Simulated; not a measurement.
# H3Ca3NiGe4Be4, LDA: a self-consistent calculation at fixed positions

Program: an electronic-structure code (development build), plane waves with its own PAW datasets. The cell is a stack of two films. It was generated, and needn't be a real material.

## Input

Lengths are in Å, energies in eV and positions fractional. Keys for the starting density, mixing and convergence are left out.

```yaml
crystal:
  lattice:
    - [3.739481, 0.051314, -0.018381]
    - [-0.051314, -3.787273, 0.024857]
    - [-0.072364, -0.097862, 14.843422]
  atoms:
    - { symbol: H, position: [0.513239, 0.728794, 0.156526] }
    - { symbol: H, position: [0.988539, 0.239906, 0.150588] }
    - { symbol: H, position: [0.016423, 0.704914, 0.046404] }
    - { symbol: Ca, position: [0.481582, 0.224391, 0.055979] }
    - { symbol: Ni, position: [0.967748, 0.731368, 0.152655] }
    - { symbol: Ge, position: [0.740366, 0.160281, 0.743505] }
    - { symbol: Ge, position: [0.194264, 0.663964, 0.948676] }
    - { symbol: Ca, position: [0.703335, 0.176402, 0.284032] }
    - { symbol: Ca, position: [0.222736, 0.629399, 0.660426] }
    - { symbol: Be, position: [0.754274, 0.131208, 0.559177] }
    - { symbol: Be, position: [0.242616, 0.68993, 0.395251] }
    - { symbol: Ge, position: [0.734088, 0.653936, 0.467178] }
    - { symbol: Ge, position: [0.231833, 0.136864, 0.474162] }
    - { symbol: Be, position: [0.758179, 0.633283, 0.840496] }
    - { symbol: Be, position: [0.235518, 0.145094, 0.848313] }
kpoints:
  mp_grid: { grid: [5, 5, 2], shift: [0.5, 0.0, 0.5] }
magnetization:
  spin_polarized: false
scf:
  occupations: { method: fermi_dirac }
hamiltonian:
  pseudopotentials: { kind: paw }
  xc: lda
basis:
  ecutwfc: 420
```

## Result

- Free energy: -28354.9545 eV per cell, -1890.3303 eV per atom (its zero depends on the PAW datasets)
- Energy extrapolated to zero smearing: -28354.8799 eV per cell
- Valence electrons: 115
- k-points at the start of the run: 25
- Spin: not polarised

Electrons near each atom are the smooth valence density's integral over a sphere (radii in Å: H 0.66, Ca 1.40, Ni 1.38, Ge 1.40, Be 1.31). The spheres may overlap, only waves up to 11 Å⁻¹ are summed, and the values aren't ionic charges.

| Atom | Electrons |
|---|---|
| H 1 | 0.62 |
| H 2 | 0.63 |
| H 3 | 0.72 |
| Ca 4 | 8.66 |
| Ni 5 | 17.82 |
| Ge 6 | 13.16 |
| Ge 7 | 13.33 |
| Ca 8 | 8.47 |
| Ca 9 | 8.56 |
| Be 10 | 2.08 |
| Be 11 | 2.40 |
| Ge 12 | 13.44 |
| Ge 13 | 13.45 |
| Be 14 | 1.84 |
| Be 15 | 1.81 |

Long-wave Fourier components of the smooth valence density, as its integral over the cell times exp(-iG·r), in electrons:

| h k l | d, Å | Re | Im |
|---|---|---|---|
| 0 0 1 | 14.842 | -1.54 | -5.32 |
| 0 0 2 | 7.421 | 11.2 | -8.70 |
| 0 0 3 | 4.947 | -15.1 | -19.0 |
| 0 1 0 | 3.786 | -1.22 | 9.03 |
| 1 0 0 | 3.738 | 11.5 | 2.68 |
| 0 0 4 | 3.711 | 16.6 | 28.5 |
| 0 1 1 | 3.680 | 2.68 | 9.16 |
| 0 1 -1 | 3.657 | -13.1 | 11.1 |
| 1 0 -1 | 3.633 | 0.37 | -0.51 |
| 1 0 1 | 3.617 | 11.8 | -13.4 |
| 0 1 2 | 3.390 | 0.21 | 11.5 |
| 0 1 -2 | 3.355 | -15.9 | 8.44 |
| 1 0 -2 | 3.352 | -5.82 | -13.4 |
| 1 0 2 | 3.326 | -2.44 | -31.4 |

This state isn't known to be the ground state.
